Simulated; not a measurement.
# SrRhF6, LDA with spin-orbit coupling: a self-consistent calculation at fixed positions

Program: an electronic-structure code (development build), plane waves with its own PAW datasets. The cell is a known structure type with other elements put in, then strained and with its atoms displaced. It was generated, and needn't be a real material.

## Input

Lengths are in Å, energies in eV and positions fractional. Keys for the starting density, mixing and convergence are left out.

```yaml
crystal:
  lattice:
    - [2.719837, 4.700079, -0.013484]
    - [-2.685223, 4.680095, 0.016631]
    - [-0.038649, -3.125089, 4.850912]
  atoms:
    - { symbol: Sr, position: [0.438768, 0.520808, 0.481008] }
    - { symbol: Rh, position: [0.025236, 0.978886, 0.000462], spin: 1, spin_axis: [-0.85887, 0.46913, -0.20559] }
    - { symbol: F, position: [0.243829, 0.898792, 0.783611] }
    - { symbol: F, position: [0.668487, 0.243378, 0.780654] }
    - { symbol: F, position: [0.84156, 0.647812, 0.762119] }
    - { symbol: F, position: [0.770223, 0.089753, 0.238298] }
    - { symbol: F, position: [0.372455, 0.771617, 0.202103] }
    - { symbol: F, position: [0.093814, 0.385739, 0.256159] }
kpoints:
  mp_grid: { grid: [4, 4, 4], shift: [0.0, 0.5, 0.5] }
magnetization:
  noncollinear: true
  spin_orbit: true
scf:
  occupations: { method: fermi_dirac }
hamiltonian:
  pseudopotentials: { kind: paw_fr }
  xc: lda
basis:
  ecutwfc: 420
```

## Result

- Free energy: -14488.3173 eV per cell, -1811.0397 eV per atom (its zero depends on the PAW datasets)
- Energy extrapolated to zero smearing: -14488.2401 eV per cell
- Valence electrons: 69
- k-points at the start of the run: 64
- Spin: spinor wavefunctions
- Total spin moment of the cell: about (-0.6, 0.1, -0.6) μB

Electrons near each atom are the smooth valence density's integral over a sphere (radii in Å: Sr 1.40, Rh 1.40, F 0.96). The spheres may overlap, only waves up to 11 Å⁻¹ are summed, and the values aren't ionic charges. The spin moments are the program's own, under a smooth weight round each atom that overlaps its neighbours', so an atom can show some of a neighbour's spin and they needn't add up to the total.

| Atom | Electrons | Spin moment (x, y, z), μB |
|---|---|---|
| Sr 1 | 8.49 | 0.00, 0.00, 0.00 |
| Rh 2 | 16.68 | -0.38, 0.07, -0.35 |
| F 3 | 6.72 | -0.05, 0.01, -0.05 |
| F 4 | 6.66 | -0.07, 0.01, -0.06 |
| F 5 | 6.63 | -0.03, 0.01, -0.03 |
| F 6 | 6.61 | -0.04, 0.01, -0.04 |
| F 7 | 6.75 | -0.12, 0.02, -0.10 |
| F 8 | 6.70 | -0.01, 0.00, -0.01 |

Long-wave Fourier components of the smooth valence density, as its integral over the cell times exp(-iG·r), in electrons:

| h k l | d, Å | Re | Im |
|---|---|---|---|
| 0 0 1 | 4.852 | 11.8 | -0.81 |
| 1 1 -1 | 4.463 | 8.24 | -4.06 |
| 1 0 0 | 4.459 | 9.07 | -1.72 |
| 0 1 0 | 4.458 | 9.37 | 3.75 |
| 1 0 -1 | 3.964 | 22.4 | 0.32 |
| 1 1 0 | 3.944 | 22.7 | -1.60 |
| 0 1 -1 | 3.912 | 23.6 | 1.78 |
| 0 1 1 | 2.884 | 12.4 | 2.81 |
| 1 1 -2 | 2.874 | 12.7 | 1.95 |
| 1 0 1 | 2.864 | 7.15 | -1.02 |
| 2 1 -1 | 2.715 | -2.27 | -2.18 |
| 1 -1 0 | 2.702 | -0.55 | 0.59 |
| 1 2 -1 | 2.698 | -0.22 | 1.88 |
| 1 0 -2 | 2.485 | 3.83 | -6.21 |

This state isn't known to be the ground state.
